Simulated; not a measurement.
# S4Mo4Sb2Se, RPBE: a self-consistent calculation at fixed positions

Program: an electronic-structure code (development build), plane waves with its own PAW datasets. The cell is a crystal's, with a point defect. It was generated, and needn't be a real material.

## Input

Lengths are in Å, energies in eV and positions fractional. Keys for the starting density, mixing and convergence are left out.

```yaml
crystal:
  lattice:
    - [6.860549, -0.06442, -0.005338]
    - [-0.031494, 3.256222, -0.023835]
    - [-2.632841, -0.042883, 9.368154]
  atoms:
    - { symbol: S, position: [0.281751, 0.248815, 0.99006] }
    - { symbol: S, position: [0.723349, 0.762595, 0.00978] }
    - { symbol: Mo, position: [0.671047, 0.259718, 0.484948] }
    - { symbol: Mo, position: [0.327373, 0.755476, 0.52584] }
    - { symbol: Sb, position: [0.007365, 0.249719, 0.340328] }
    - { symbol: Sb, position: [0.004001, 0.742178, 0.660409] }
    - { symbol: S, position: [0.521404, 0.24942, 0.690861] }
    - { symbol: S, position: [0.463808, 0.749367, 0.304872] }
    - { symbol: Mo, position: [0.885276, 0.2402, 0.876495] }
    - { symbol: Mo, position: [0.103885, 0.749829, 0.106932] }
    - { symbol: Se, position: [0.511872, 0.28775, 0.902041] }
kpoints:
  mp_grid: { grid: [3, 6, 2], shift: [0.5, 0.5, 0.0] }
magnetization:
  spin_polarized: false
scf:
  occupations: { method: fermi_dirac }
  lower_state_search: "off"
hamiltonian:
  pseudopotentials: { kind: paw }
  xc: rpbe
basis:
  ecutwfc: 420
```

## Result

- Free energy: -41932.1792 eV per cell, -3812.0163 eV per atom (its zero depends on the PAW datasets)
- Energy extrapolated to zero smearing: -41932.0866 eV per cell
- Valence electrons: 126
- k-points at the start of the run: 18
- Spin: not polarised

Electrons near each atom are the smooth valence density's integral over a sphere (radii in Å: S 1.32, Mo 1.40, Sb 1.40, Se 1.40). The spheres may overlap, only waves up to 11 Å⁻¹ are summed, and the values aren't ionic charges.

| Atom | Electrons |
|---|---|
| S 1 | 5.79 |
| S 2 | 5.73 |
| Mo 3 | 12.52 |
| Mo 4 | 12.64 |
| Sb 5 | 13.10 |
| Sb 6 | 13.15 |
| S 7 | 5.86 |
| S 8 | 5.35 |
| Mo 9 | 12.69 |
| Mo 10 | 12.59 |
| Se 11 | 16.12 |

Long-wave Fourier components of the smooth valence density, as its integral over the cell times exp(-iG·r), in electrons:

| h k l | d, Å | Re | Im |
|---|---|---|---|
| 0 0 1 | 9.365 | -1.86 | 10.6 |
| 1 0 0 | 6.602 | 7.46 | 0.28 |
| 1 0 -1 | 6.255 | 10.5 | 9.64 |
| 1 0 1 | 4.815 | -7.74 | -6.33 |
| 0 0 2 | 4.683 | 19.8 | 11.3 |
| 1 0 -2 | 4.429 | -0.49 | 11.6 |
| 2 0 -1 | 3.418 | 13.8 | -6.71 |
| 1 0 2 | 3.408 | -28.7 | -10.5 |
| 2 0 0 | 3.301 | 24.4 | -2.11 |
| 0 1 0 | 3.256 | -2.56 | -11.0 |
| 1 0 -3 | 3.175 | 18.0 | 9.98 |
| 2 0 -2 | 3.127 | -9.40 | -11.8 |
| 0 0 3 | 3.122 | 1.73 | 11.0 |
| 0 1 -1 | 3.089 | -5.64 | -6.59 |

This state isn't known to be the ground state.
